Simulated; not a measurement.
# TiLi2O3, a composed functional: a self-consistent calculation at fixed positions

Program: an electronic-structure code (development build), plane waves with its own PAW datasets. The cell is a known structure type with other elements put in, then strained and with its atoms displaced. It was generated, and needn't be a real material.

## Input

Lengths are in Å, energies in eV and positions fractional. Keys for the starting density, mixing and convergence are left out.

```yaml
crystal:
  lattice:
    - [-0.043449, 0.087511, 3.127336]
    - [-0.1078, -3.872368, -0.108033]
    - [5.016855, 2.027234, -1.576727]
  atoms:
    - { symbol: Ti, position: [0.461815, 0.985831, 0.012681], spin: 1.0 }
    - { symbol: Li, position: [0.233326, 0.665803, 0.402246] }
    - { symbol: Li, position: [0.816684, 0.338263, 0.662864] }
    - { symbol: O, position: [0.204971, 0.161437, 0.38009] }
    - { symbol: O, position: [0.841543, 0.816789, 0.596955] }
    - { symbol: O, position: [0.037326, 0.470266, 0.987203] }
kpoints:
  mp_grid: { grid: [4, 3, 2], shift: [0, 0, 0] }
magnetization:
  spin_polarized: true
scf:
  occupations: { method: cold, width: 0.0281 }
hamiltonian:
  pseudopotentials: { kind: paw }
  xc:
    exchange: pbe
    correlation: pbe
    exx: { coeff: 0.25, omega: 0.139 }
basis:
  ecutwfc: 420
```

## Result

The hybrid ran on the mesh above. Its free energy and density were then corrected to a 6×5×4 mesh, by adding the change that a PBE run showed between the two meshes.

- Free energy: -4611.4935 eV per cell, -768.5823 eV per atom (its zero depends on the PAW datasets)
- Valence electrons: 36
- k-points at the start of the run: 14
- Spin: collinear, with every site's spin moment under 0.01 μB

Electrons near each atom are the smooth valence density's integral over a sphere (radii in Å: Ti 1.40, Li 1.40, O 0.95). The spheres may overlap, only waves up to 11 Å⁻¹ are summed, and the values aren't ionic charges.

| Atom | Electrons |
|---|---|
| Ti 1 | 10.20 |
| Li 2 | 4.48 |
| Li 3 | 4.82 |
| O 4 | 5.56 |
| O 5 | 5.59 |
| O 6 | 5.63 |

Long-wave Fourier components of the smooth valence density, as its integral over the cell times exp(-iG·r), in electrons:

| h k l | d, Å | Re | Im |
|---|---|---|---|
| 0 0 1 | 4.934 | 2.94 | -0.25 |
| 0 1 -1 | 3.668 | 3.75 | 0.55 |
| 0 1 0 | 3.531 | 5.49 | 0.16 |
| 1 0 -1 | 3.003 | 2.00 | -4.13 |
| 1 0 0 | 2.952 | 2.42 | -3.45 |
| 0 1 -2 | 2.577 | -1.40 | 3.16 |
| 1 -1 0 | 2.499 | -5.27 | -0.52 |
| 0 0 2 | 2.467 | 11.0 | -0.02 |
| 0 1 1 | 2.438 | -1.48 | -2.68 |
| 1 1 -1 | 2.364 | -5.22 | -3.00 |
| 1 0 -2 | 2.299 | -10.5 | -2.71 |
| 1 -1 1 | 2.241 | -11.6 | 0.60 |
| 1 0 1 | 2.232 | -10.8 | 0.05 |
| 1 -1 -1 | 2.218 | -11.6 | 1.96 |

This state isn't known to be the ground state.
